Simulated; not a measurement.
# TmNiSb, PBE: a self-consistent calculation at fixed positions

Program: an electronic-structure code (development build), plane waves with its own PAW datasets. The cell matches entry 1523481 of the Crystallography Open Database, at 0.979 times its volume per atom.

## Input

Lengths are in Å, energies in eV and positions fractional. Keys for the starting density, mixing and convergence are left out.

```yaml
crystal:
  lattice:
    - [0.0, 3.09889326, 3.09889326]
    - [3.09889326, 0.0, 3.09889326]
    - [3.09889326, 3.09889326, 0.0]
  atoms:
    - { symbol: Tm, position: [0.5, 0.5, 0.5] }
    - { symbol: Ni, position: [0.25, 0.25, 0.25] }
    - { symbol: Sb, position: [0.0, 0.0, 0.0] }
kpoints:
  mp_grid: { grid: [5, 5, 5], shift: [0.0, 0.0, 0.0] }
magnetization:
  spin_polarized: true
scf:
  occupations: { method: fermi_dirac }
hamiltonian:
  pseudopotentials: { kind: paw }
  xc: pbe
basis:
  ecutwfc: 420
```

## Result

- Free energy: -25237.9315 eV per cell, -8412.6438 eV per atom (its zero depends on the PAW datasets)
- Energy extrapolated to zero smearing: -25237.8113 eV per cell
- Valence electrons: 56
- k-points at the start of the run: 63 (the crystal's symmetry wasn't imposed)
- Spin: collinear
- Total spin moment of the cell: about 1.7 μB

Electrons near each atom are the smooth valence density's integral over a sphere (radii in Å: Tm 1.40, Ni 1.38, Sb 1.40). The spheres may overlap, only waves up to 11 Å⁻¹ are summed, and the values aren't ionic charges. The spin moments are the program's own, from other spheres that don't overlap.

| Atom | Electrons | Spin moment, μB |
|---|---|---|
| Tm 1 | 21.02 | 1.53 |
| Ni 2 | 17.86 | 0.09 |
| Sb 3 | 13.31 | 0.01 |

Long-wave Fourier components of the smooth valence density, as its integral over the cell times exp(-iG·r), in electrons:

| h k l | d, Å | Re | Im |
|---|---|---|---|
| 0 0 1 | 3.578 | -7.09 | -14.7 |
| 0 1 0 | 3.578 | -7.09 | -14.7 |
| 1 0 0 | 3.578 | -7.09 | -14.7 |
| 1 1 1 | 3.578 | -7.09 | 14.7 |
| 0 1 1 | 3.099 | 11.3 | 0.00 |
| 1 0 1 | 3.099 | 11.3 | 0.00 |
| 1 1 0 | 3.099 | 11.3 | 0.00 |
| 1 2 1 | 2.191 | 30.3 | 0.00 |
| 2 1 1 | 2.191 | 30.3 | 0.00 |
| 0 1 -1 | 2.191 | 30.3 | 0.00 |
| 1 0 -1 | 2.191 | 30.3 | 0.00 |
| 1 1 2 | 2.191 | 30.3 | 0.00 |
| 1 -1 0 | 2.191 | 30.3 | 0.00 |
| 0 1 2 | 1.869 | -5.43 | 9.80 |

This state isn't known to be the ground state. An open f shell has many self-consistent states, and a run often ends in a higher one.
